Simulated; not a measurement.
# Co2Er2Ge2, PBE: a self-consistent calculation at fixed positions

Program: an electronic-structure code (development build), plane waves with its own PAW datasets. The cell is disordered. It was generated, and needn't be a real material.

## Input

Lengths are in Å, energies in eV and positions fractional. Keys for the starting density, mixing and convergence are left out.

```yaml
crystal:
  lattice:
    - [4.604655, 0.253336, 0.533472]
    - [-1.25856, 4.539772, 0.691235]
    - [-0.04563, -3.061232, 4.759165]
  atoms:
    - { symbol: Co, position: [0.903983, 0.375125, 0.910859] }
    - { symbol: Co, position: [0.926761, 0.278231, 0.351455] }
    - { symbol: Er, position: [0.400753, 0.309186, 0.644112] }
    - { symbol: Er, position: [0.613378, 0.704638, 0.322924] }
    - { symbol: Ge, position: [0.716528, 0.88358, 0.91671] }
    - { symbol: Ge, position: [0.300794, 0.118886, 0.047916] }
kpoints:
  mp_grid: { grid: [4, 4, 4], shift: [0.0, 0.0, 0.0] }
magnetization:
  spin_polarized: false
scf:
  occupations: { method: fermi_dirac }
  lower_state_search: "off"
hamiltonian:
  pseudopotentials: { kind: paw }
  xc: pbe
basis:
  ecutwfc: 420
```

## Result

- Free energy: -43013.4586 eV per cell, -7168.9098 eV per atom (its zero depends on the PAW datasets)
- Energy extrapolated to zero smearing: -43012.8956 eV per cell
- Valence electrons: 106
- k-points at the start of the run: 36
- Spin: not polarised

Electrons near each atom are the smooth valence density's integral over a sphere (radii in Å: Co 1.39, Er 1.40, Ge 1.40). The spheres may overlap, only waves up to 11 Å⁻¹ are summed, and the values aren't ionic charges.

| Atom | Electrons |
|---|---|
| Co 1 | 16.63 |
| Co 2 | 16.67 |
| Er 3 | 20.25 |
| Er 4 | 20.19 |
| Ge 5 | 13.26 |
| Ge 6 | 13.14 |

Long-wave Fourier components of the smooth valence density, as its integral over the cell times exp(-iG·r), in electrons:

| h k l | d, Å | Re | Im |
|---|---|---|---|
| 0 0 1 | 5.206 | 6.13 | -3.74 |
| 1 0 0 | 4.554 | -8.71 | 16.6 |
| 0 1 0 | 4.305 | -7.35 | -24.4 |
| 0 1 -1 | 4.218 | -1.44 | 3.92 |
| 1 -1 0 | 3.466 | 14.9 | 12.8 |
| 1 0 -1 | 3.459 | 1.09 | 6.69 |
| 1 0 1 | 3.397 | 19.4 | 0.07 |
| 1 -1 1 | 3.389 | 2.62 | -4.84 |
| 1 1 0 | 2.874 | -24.0 | -22.1 |
| 1 1 -1 | 2.865 | 15.8 | -2.80 |
| 0 1 1 | 2.823 | 23.5 | -0.54 |
| 0 1 -2 | 2.750 | 21.9 | -1.51 |
| 0 0 2 | 2.603 | 2.05 | 21.9 |
| 1 -1 -1 | 2.555 | -21.9 | -2.89 |

This state isn't known to be the ground state.
